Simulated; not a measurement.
# LiRb, r2SCAN: a self-consistent calculation at fixed positions

Program: an electronic-structure code (development build), plane waves with its own PAW datasets. The cell is a known structure type with other elements put in, at an estimated volume. It was generated, and needn't be a real material.

## Input

Lengths are in Å, energies in eV and positions fractional. Keys for the starting density, mixing and convergence are left out.

```yaml
crystal:
  lattice:
    - [0.0, 3.210068, 3.210068]
    - [3.210068, 0.0, 3.210068]
    - [3.210068, 3.210068, 0.0]
  atoms:
    - { symbol: Li, position: [0.0, 0.0, 0.0] }
    - { symbol: Rb, position: [0.25, 0.25, 0.25] }
kpoints:
  mp_grid: { grid: [5, 5, 5], shift: [0.0, 0.0, 0.0] }
magnetization:
  spin_polarized: false
scf:
  occupations: { method: fermi_dirac }
  lower_state_search: "off"
hamiltonian:
  pseudopotentials: { kind: paw }
  xc: r2scan
basis:
  ecutwfc: 500
```

## Result

- Free energy: -3480.9972 eV per cell, -1740.4986 eV per atom (its zero depends on the PAW datasets)
- Energy extrapolated to zero smearing: -3480.9836 eV per cell
- Valence electrons: 12
- k-points at the start of the run: 10
- Spin: not polarised

Electrons near each atom are the smooth valence density's integral over a sphere (radii in Å: Li 1.40, Rb 1.40). The spheres may overlap, only waves up to 11 Å⁻¹ are summed, and the values aren't ionic charges.

| Atom | Electrons |
|---|---|
| Li 1 | 2.45 |
| Rb 2 | 7.52 |

Long-wave Fourier components of the smooth valence density, as its integral over the cell times exp(-iG·r), in electrons:

| h k l | d, Å | Re | Im |
|---|---|---|---|
| 0 0 1 | 3.707 | 1.91 | -5.04 |
| 0 1 0 | 3.707 | 1.91 | -5.04 |
| 1 0 0 | 3.707 | 1.91 | -5.04 |
| 1 1 1 | 3.707 | 1.91 | 5.04 |
| 0 1 1 | 3.210 | -2.73 | 0.00 |
| 1 0 1 | 3.210 | -2.73 | 0.00 |
| 1 1 0 | 3.210 | -2.73 | 0.00 |
| 0 1 -1 | 2.270 | 4.18 | 0.00 |
| 1 0 -1 | 2.270 | 4.18 | 0.00 |
| 1 1 2 | 2.270 | 4.18 | 0.00 |
| 1 2 1 | 2.270 | 4.18 | 0.00 |
| 1 -1 0 | 2.270 | 4.18 | 0.00 |
| 2 1 1 | 2.270 | 4.18 | 0.00 |
| 0 1 2 | 1.936 | 1.46 | 1.67 |

This state isn't known to be the ground state.
